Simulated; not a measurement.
# CN2H4, a composed functional: a self-consistent calculation at fixed positions

Program: an electronic-structure code (development build), plane waves with its own PAW datasets. The system is an isolated atom, molecule or cluster in a periodic box.

## Input

Lengths are in Å, energies in eV and positions fractional. Keys for the starting density, mixing and convergence are left out.

```yaml
crystal:
  lattice:
    - [9.780405, 0.0, 0.0]
    - [0.0, 10.38275, 0.0]
    - [0.0, 0.0, 10.24505]
  atoms:
    - { symbol: C, position: [0.439216769, 0.405140285, 0.458516466] }
    - { symbol: "N", position: [0.517108981, 0.499968506, 0.468489056] }
    - { symbol: "N", position: [0.561685724, 0.555801862, 0.590831351] }
    - { symbol: H, position: [0.390025278, 0.36739836, 0.547577742] }
    - { symbol: H, position: [0.40601452, 0.368424156, 0.372336428] }
    - { symbol: H, position: [0.47140051, 0.589959334, 0.627663572] }
    - { symbol: H, position: [0.609974722, 0.63260164, 0.566805075] }
kpoints:
  mp_grid: { grid: [1, 1, 1], shift: [0.0, 0.0, 0.0] }
magnetization:
  spin_polarized: false
scf:
  occupations: { method: fermi_dirac }
  lower_state_search: "off"
hamiltonian:
  pseudopotentials: { kind: paw }
  xc:
    exchange: { pbe: { weight: 1.0, kappa: 0.517, mu: 0.1602 } }
    correlation: lyp
basis:
  ecutwfc: 420
```

## Result

- Free energy: -1067.2962 eV per cell, -152.4709 eV per atom (its zero depends on the PAW datasets)
- Energy extrapolated to zero smearing: -1067.2962 eV per cell
- Valence electrons: 18
- k-points at the start of the run: 1
- Spin: not polarised

Electrons near each atom are the smooth valence density's integral over a sphere (radii in Å: C 1.06, N 1.02, H 0.66). The spheres may overlap, only waves up to 11 Å⁻¹ are summed, and the values aren't ionic charges.

| Atom | Electrons |
|---|---|
| C 1 | 4.92 |
| N 2 | 5.42 |
| N 3 | 5.47 |
| H 4 | 0.85 |
| H 5 | 0.96 |
| H 6 | 0.95 |
| H 7 | 1.08 |

Long-wave Fourier components of the smooth valence density, as its integral over the cell times exp(-iG·r), in electrons:

| h k l | d, Å | Re | Im |
|---|---|---|---|
| 0 1 0 | 10.383 | -15.4 | -0.73 |
| 0 0 1 | 10.245 | -15.5 | 1.27 |
| 1 0 0 | 9.780 | -15.9 | 0.38 |
| 0 1 1 | 7.293 | 11.1 | -0.32 |
| 0 1 -1 | 7.293 | 15.4 | 2.02 |
| 1 1 0 | 7.119 | 11.3 | -0.18 |
| 1 -1 0 | 7.119 | 16.1 | -1.23 |
| 1 0 1 | 7.074 | 12.3 | -1.29 |
| 1 0 -1 | 7.074 | 15.3 | 0.83 |
| 1 1 1 | 5.846 | -6.66 | 0.73 |
| 1 1 -1 | 5.846 | -13.0 | -1.00 |
| 1 -1 1 | 5.846 | -14.6 | 2.25 |
| 1 -1 -1 | 5.846 | -13.3 | 0.08 |
| 0 2 0 | 5.191 | 9.26 | 0.41 |

This state isn't known to be the ground state.
